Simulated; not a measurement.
# Nb9Si6V, PBE: a self-consistent calculation at fixed positions

Program: an electronic-structure code (development build), plane waves with its own PAW datasets. The cell is a crystal's, with a point defect. It was generated, and needn't be a real material.

## Input

Lengths are in Å, energies in eV and positions fractional. Keys for the starting density, mixing and convergence are left out.

```yaml
crystal:
  lattice:
    - [7.356184, 0.138559, 0.080509]
    - [-3.558097, 6.57438, -0.176957]
    - [0.056077, -0.109947, 5.150326]
  atoms:
    - { symbol: Nb, position: [0.270165, 0.99585, 0.242974] }
    - { symbol: Nb, position: [0.27265, 0.270686, 0.752309] }
    - { symbol: Nb, position: [0.01516, 0.252052, 0.230246] }
    - { symbol: Nb, position: [0.751392, 0.998262, 0.739885] }
    - { symbol: Nb, position: [0.740704, 0.724604, 0.249395] }
    - { symbol: Nb, position: [0.014829, 0.751354, 0.781592] }
    - { symbol: Si, position: [0.602767, 0.009134, 0.219447] }
    - { symbol: Si, position: [0.60546, 0.61029, 0.754693] }
    - { symbol: Si, position: [0.990445, 0.606955, 0.248703] }
    - { symbol: Si, position: [0.384605, 0.014022, 0.763041] }
    - { symbol: Si, position: [0.394724, 0.382472, 0.247631] }
    - { symbol: Si, position: [0.988332, 0.399261, 0.750077] }
    - { symbol: V, position: [0.321636, 0.662891, 0.959043] }
    - { symbol: Nb, position: [0.69138, 0.345628, 0.484731] }
    - { symbol: Nb, position: [0.654835, 0.319202, 0.961865] }
    - { symbol: Nb, position: [0.332833, 0.680517, 0.464391] }
kpoints:
  mp_grid: { grid: [3, 3, 4], shift: [0.5, 0.0, 0.5] }
magnetization:
  spin_polarized: false
scf:
  occupations: { method: fermi_dirac }
  lower_state_search: "off"
hamiltonian:
  pseudopotentials: { kind: paw }
  xc: pbe
basis:
  ecutwfc: 420
```

## Result

- Free energy: -47704.8107 eV per cell, -2981.5507 eV per atom (its zero depends on the PAW datasets)
- Energy extrapolated to zero smearing: -47704.6382 eV per cell
- Valence electrons: 154
- k-points at the start of the run: 18
- Spin: not polarised

Electrons near each atom are the smooth valence density's integral over a sphere (radii in Å: Nb 1.40, Si 1.40, V 1.40). The spheres may overlap, only waves up to 11 Å⁻¹ are summed, and the values aren't ionic charges.

| Atom | Electrons |
|---|---|
| Nb 1 | 11.53 |
| Nb 2 | 11.50 |
| Nb 3 | 11.32 |
| Nb 4 | 11.30 |
| Nb 5 | 11.46 |
| Nb 6 | 11.45 |
| Si 7 | 3.89 |
| Si 8 | 3.87 |
| Si 9 | 4.00 |
| Si 10 | 4.05 |
| Si 11 | 3.91 |
| Si 12 | 3.96 |
| V 13 | 12.51 |
| Nb 14 | 11.89 |
| Nb 15 | 11.99 |
| Nb 16 | 11.63 |

Long-wave Fourier components of the smooth valence density, as its integral over the cell times exp(-iG·r), in electrons:

| h k l | d, Å | Re | Im |
|---|---|---|---|
| 0 1 0 | 6.636 | -6.23 | 0.63 |
| 1 0 0 | 6.535 | -5.78 | -2.25 |
| 1 -1 0 | 6.330 | -7.44 | -2.10 |
| 0 0 1 | 5.146 | 4.59 | 1.88 |
| 0 1 -1 | 4.153 | -0.62 | 0.91 |
| 1 -1 1 | 4.074 | -0.43 | -1.36 |
| 1 0 -1 | 4.044 | 1.09 | -2.91 |
| 1 0 1 | 4.042 | 0.34 | -4.07 |
| 0 1 1 | 3.985 | 1.22 | -0.15 |
| 1 -1 -1 | 3.917 | 0.45 | 0.10 |
| 1 1 0 | 3.855 | 12.4 | 0.10 |
| 1 -2 0 | 3.729 | 9.35 | 2.13 |
| 2 -1 0 | 3.675 | 12.0 | 2.87 |
| 0 2 0 | 3.318 | -27.2 | -0.87 |

This state isn't known to be the ground state.
